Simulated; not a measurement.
# Si2Pt2Th, r2SCAN: a self-consistent calculation at fixed positions

Program: an electronic-structure code (development build), plane waves with its own PAW datasets. The cell matches entry 1538199 of the Crystallography Open Database, at 0.978 times its volume per atom.

## Input

Lengths are in Å, energies in eV and positions fractional. Keys for the starting density, mixing and convergence are left out.

```yaml
crystal:
  lattice:
    - [0.0, 4.224285, 0.0]
    - [4.224285, 0.0, 0.0]
    - [2.112142, 2.112142, -4.856771]
  atoms:
    - { symbol: Si, position: [0.375, 0.375, 0.25] }
    - { symbol: Si, position: [0.625, 0.625, 0.75] }
    - { symbol: Pt, position: [0.75, 0.25, 0.5] }
    - { symbol: Pt, position: [0.25, 0.75, 0.5] }
    - { symbol: Th, position: [0.0, 0.0, 0.0] }
kpoints:
  mp_grid: { grid: [5, 5, 4], shift: [0.0, 0.0, 0.5] }
magnetization:
  spin_polarized: false
scf:
  occupations: { method: cold, width: 0.2574 }
  lower_state_search: "off"
hamiltonian:
  pseudopotentials: { kind: paw }
  xc: r2scan
basis:
  ecutwfc: 500
```

## Result

- Free energy: -39601.5078 eV per cell, -7920.3016 eV per atom (its zero depends on the PAW datasets)
- Energy extrapolated to zero smearing: -39601.5076 eV per cell
- Valence electrons: 56
- k-points at the start of the run: 30
- Spin: not polarised

Electrons near each atom are the smooth valence density's integral over a sphere (radii in Å: Si 1.40, Pt 1.40, Th 1.40). The spheres may overlap, only waves up to 11 Å⁻¹ are summed, and the values aren't ionic charges.

| Atom | Electrons |
|---|---|
| Si 1 | 3.92 |
| Si 2 | 3.92 |
| Pt 3 | 17.38 |
| Pt 4 | 17.38 |
| Th 5 | 8.52 |

Long-wave Fourier components of the smooth valence density, as its integral over the cell times exp(-iG·r), in electrons:

| h k l | d, Å | Re | Im |
|---|---|---|---|
| 0 0 1 | 4.857 | -21.9 | 0.00 |
| 0 1 0 | 3.874 | 3.13 | 0.00 |
| 0 1 1 | 3.874 | 3.13 | 0.00 |
| 1 0 0 | 3.874 | 3.13 | 0.00 |
| 1 0 1 | 3.874 | 3.13 | 0.00 |
| 1 1 1 | 2.987 | -15.9 | 0.00 |
| 1 -1 0 | 2.987 | -15.9 | 0.00 |
| 0 1 2 | 2.570 | 3.40 | 0.00 |
| 0 1 -1 | 2.570 | 3.40 | 0.00 |
| 1 0 2 | 2.570 | 3.40 | 0.00 |
| 1 0 -1 | 2.570 | 3.40 | 0.00 |
| 1 1 0 | 2.544 | 20.8 | 0.00 |
| 1 1 2 | 2.544 | 20.8 | 0.00 |
| 1 -1 1 | 2.544 | 20.8 | 0.00 |

This state isn't known to be the ground state.
